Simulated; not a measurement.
# LaGa6, PBE: a self-consistent calculation at fixed positions

Program: an electronic-structure code (development build), plane waves with its own PAW datasets. The cell is a known structure type with other elements put in, then strained and with its atoms displaced. It was generated, and needn't be a real material.

## Input

Lengths are in Å, energies in eV and positions fractional. Keys for the starting density, mixing and convergence are left out.

```yaml
crystal:
  lattice:
    - [5.407712, 0.015441, -0.031471]
    - [0.015441, 5.485917, -0.049128]
    - [-0.031471, -0.049128, 5.417146]
  atoms:
    - { symbol: La, position: [0.989981, 0.000497, 0.013419] }
    - { symbol: Ga, position: [0.509486, 0.50474, 0.191085] }
    - { symbol: Ga, position: [0.511791, 0.517302, 0.830724] }
    - { symbol: Ga, position: [0.211716, 0.499534, 0.484594] }
    - { symbol: Ga, position: [0.797081, 0.510672, 0.502481] }
    - { symbol: Ga, position: [0.492162, 0.21369, 0.467413] }
    - { symbol: Ga, position: [0.472222, 0.785579, 0.493293] }
kpoints:
  mp_grid: { grid: [4, 4, 4], shift: [0.0, 0.5, 0.5] }
magnetization:
  spin_polarized: false
scf:
  occupations: { method: fermi_dirac }
  lower_state_search: "off"
hamiltonian:
  pseudopotentials: { kind: paw }
  xc: pbe
basis:
  ecutwfc: 420
```

## Result

- Free energy: -28942.7654 eV per cell, -4134.6808 eV per atom (its zero depends on the PAW datasets)
- Energy extrapolated to zero smearing: -28942.7041 eV per cell
- Valence electrons: 89
- k-points at the start of the run: 32
- Spin: not polarised

Electrons near each atom are the smooth valence density's integral over a sphere (radii in Å: La 1.40, Ga 1.40). The spheres may overlap, only waves up to 11 Å⁻¹ are summed, and the values aren't ionic charges.

| Atom | Electrons |
|---|---|
| La 1 | 8.02 |
| Ga 2 | 13.22 |
| Ga 3 | 12.82 |
| Ga 4 | 12.95 |
| Ga 5 | 12.69 |
| Ga 6 | 12.72 |
| Ga 7 | 12.83 |

Long-wave Fourier components of the smooth valence density, as its integral over the cell times exp(-iG·r), in electrons:

| h k l | d, Å | Re | Im |
|---|---|---|---|
| 0 1 0 | 5.485 | -33.0 | 2.31 |
| 0 0 1 | 5.416 | -28.3 | -5.06 |
| 1 0 0 | 5.407 | -31.9 | -0.71 |
| 0 1 -1 | 3.889 | 15.2 | -0.65 |
| 1 1 0 | 3.861 | 16.4 | -2.46 |
| 1 0 -1 | 3.849 | 12.8 | 0.88 |
| 1 -1 0 | 3.840 | 15.4 | -0.24 |
| 0 1 1 | 3.820 | 10.4 | 0.21 |
| 1 0 1 | 3.805 | 10.0 | 5.77 |
| 1 1 -1 | 3.176 | 17.6 | -0.31 |
| 1 -1 1 | 3.139 | 20.7 | 0.52 |
| 1 -1 -1 | 3.126 | 22.6 | 1.03 |
| 1 1 1 | 3.114 | 23.6 | -0.96 |
| 0 2 0 | 2.743 | 22.1 | -3.58 |

This state isn't known to be the ground state.
